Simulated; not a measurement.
# NaTbS2, PBE: a self-consistent calculation at fixed positions

Program: an electronic-structure code (development build), plane waves with its own PAW datasets. The cell is a known structure type with other elements put in, then strained and with its atoms displaced. It was generated, and needn't be a real material.

## Input

Lengths are in Å, energies in eV and positions fractional. Keys for the starting density, mixing and convergence are left out.

```yaml
crystal:
  lattice:
    - [3.873739, 0.008745, 0.008242]
    - [-1.929296, 3.36364, 0.033302]
    - [-1.919507, 1.196091, 6.954735]
  atoms:
    - { symbol: Na, position: [0.988805, 0.987634, 0.999311] }
    - { symbol: Tb, position: [0.509778, 0.530423, 0.482755] }
    - { symbol: S, position: [0.284115, 0.829569, 0.711117] }
    - { symbol: S, position: [0.76613, 0.212986, 0.307979] }
kpoints:
  mp_grid: { grid: [5, 5, 3], shift: [0.5, 0.0, 0.5] }
magnetization:
  spin_polarized: false
scf:
  occupations: { method: fermi_dirac }
  lower_state_search: "off"
hamiltonian:
  pseudopotentials: { kind: paw }
  xc: pbe
basis:
  ecutwfc: 420
```

## Result

- Free energy: -13235.4624 eV per cell, -3308.8656 eV per atom (its zero depends on the PAW datasets)
- Energy extrapolated to zero smearing: -13235.0904 eV per cell
- Valence electrons: 40
- k-points at the start of the run: 38
- Spin: not polarised

Electrons near each atom are the smooth valence density's integral over a sphere (radii in Å: Na 1.40, Tb 1.40, S 1.32). The spheres may overlap, only waves up to 11 Å⁻¹ are summed, and the values aren't ionic charges.

| Atom | Electrons |
|---|---|
| Na 1 | 8.20 |
| Tb 2 | 17.07 |
| S 3 | 5.36 |
| S 4 | 5.54 |

Long-wave Fourier components of the smooth valence density, as its integral over the cell times exp(-iG·r), in electrons:

| h k l | d, Å | Re | Im |
|---|---|---|---|
| 0 0 1 | 6.945 | -11.7 | -1.56 |
| 0 0 2 | 3.473 | 14.1 | 3.53 |
| 1 0 0 | 3.329 | -5.95 | 1.33 |
| 1 -1 -1 | 3.313 | -5.60 | -0.37 |
| 0 1 0 | 3.313 | -3.07 | 2.59 |
| 0 1 1 | 3.225 | 13.1 | 0.72 |
| 1 0 -1 | 3.188 | 13.3 | -1.06 |
| 1 -1 0 | 3.183 | 13.2 | 1.67 |
| 1 0 1 | 2.845 | 22.3 | -0.01 |
| 1 -1 -2 | 2.828 | 22.1 | -0.63 |
| 0 1 -1 | 2.800 | 20.6 | -3.02 |
| 0 1 2 | 2.648 | -3.23 | 0.04 |
| 1 -1 1 | 2.602 | -1.47 | -2.65 |
| 1 0 -2 | 2.599 | -1.21 | 3.12 |

This state isn't known to be the ground state.
